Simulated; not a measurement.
# F12Sb2Ba, r2SCAN: a self-consistent calculation at fixed positions

Program: an electronic-structure code (development build), plane waves with its own PAW datasets. The cell is strained, with displaced atoms. It was generated, and needn't be a real material.

## Input

Lengths are in Å, energies in eV and positions fractional. Keys for the starting density, mixing and convergence are left out.

```yaml
crystal:
  lattice:
    - [4.805593, 0.026012, 0.03904]
    - [-2.203028, 4.439425, -0.017333]
    - [-1.464464, -3.155175, 7.568438]
  atoms:
    - { symbol: F, position: [0.303023, 0.865298, 0.515812] }
    - { symbol: Sb, position: [0.896546, 0.602749, 0.396321] }
    - { symbol: Sb, position: [0.563095, 0.256691, 0.890863] }
    - { symbol: F, position: [0.180871, 0.013765, 0.769532] }
    - { symbol: F, position: [0.795686, 0.855627, 0.515008] }
    - { symbol: F, position: [0.485385, 0.499234, 0.023422] }
    - { symbol: F, position: [0.63036, 0.476161, 0.767376] }
    - { symbol: F, position: [0.667997, 0.023983, 0.768473] }
    - { symbol: F, position: [0.004981, 0.390071, 0.274168] }
    - { symbol: F, position: [0.507019, 0.370711, 0.272795] }
    - { symbol: F, position: [0.526012, 0.05645, 0.021775] }
    - { symbol: F, position: [0.948012, 0.832389, 0.273313] }
    - { symbol: F, position: [0.974424, 0.515951, 0.024819] }
    - { symbol: Ba, position: [0.000305, 0.995408, 0.999547] }
    - { symbol: F, position: [0.853674, 0.401926, 0.516112] }
kpoints:
  mp_grid: { grid: [5, 5, 3], shift: [0.0, 0.0, 0.5] }
magnetization:
  spin_polarized: false
scf:
  occupations: { method: fermi_dirac }
  lower_state_search: "off"
hamiltonian:
  pseudopotentials: { kind: paw }
  xc: r2scan
basis:
  ecutwfc: 500
```

## Result

- Free energy: -28663.5363 eV per cell, -1910.9024 eV per atom (its zero depends on the PAW datasets)
- Energy extrapolated to zero smearing: -28663.5363 eV per cell
- Valence electrons: 124
- k-points at the start of the run: 38
- Spin: not polarised

Electrons near each atom are the smooth valence density's integral over a sphere (radii in Å: F 0.96, Sb 1.40, Ba 1.40). The spheres may overlap, only waves up to 11 Å⁻¹ are summed, and the values aren't ionic charges.

| Atom | Electrons |
|---|---|
| F 1 | 6.98 |
| Sb 2 | 19.47 |
| Sb 3 | 19.27 |
| F 4 | 7.11 |
| F 5 | 7.00 |
| F 6 | 7.09 |
| F 7 | 7.03 |
| F 8 | 7.06 |
| F 9 | 7.13 |
| F 10 | 7.06 |
| F 11 | 7.10 |
| F 12 | 7.01 |
| F 13 | 6.98 |
| Ba 14 | 7.75 |
| F 15 | 7.13 |

Long-wave Fourier components of the smooth valence density, as the integral over the cell of the density times exp(-iG·r), in electrons:

| h k l | d, Å | Re | Im |
|---|---|---|---|
| 0 0 1 | 7.580 | 6.73 | -0.66 |
| 0 1 -1 | 4.387 | -4.93 | -39.7 |
| 1 0 -1 | 4.217 | -18.7 | 15.4 |
| 1 -1 0 | 4.134 | -6.05 | -34.9 |
| 0 1 0 | 4.111 | -6.90 | -5.10 |
| 1 0 0 | 4.073 | 2.67 | 23.3 |
| 0 0 2 | 3.790 | 10.0 | 20.5 |
| 1 -1 1 | 3.707 | 4.98 | -1.66 |
| 1 -1 -1 | 3.556 | 3.11 | 1.48 |
| 0 1 -2 | 3.545 | -6.94 | 15.4 |
| 1 0 -2 | 3.390 | 10.5 | 2.07 |
| 1 0 1 | 3.176 | -19.6 | -23.0 |
| 0 1 1 | 3.144 | 10.1 | -1.64 |
| 1 -1 2 | 2.865 | 3.40 | 0.29 |

This state isn't known to be the ground state.
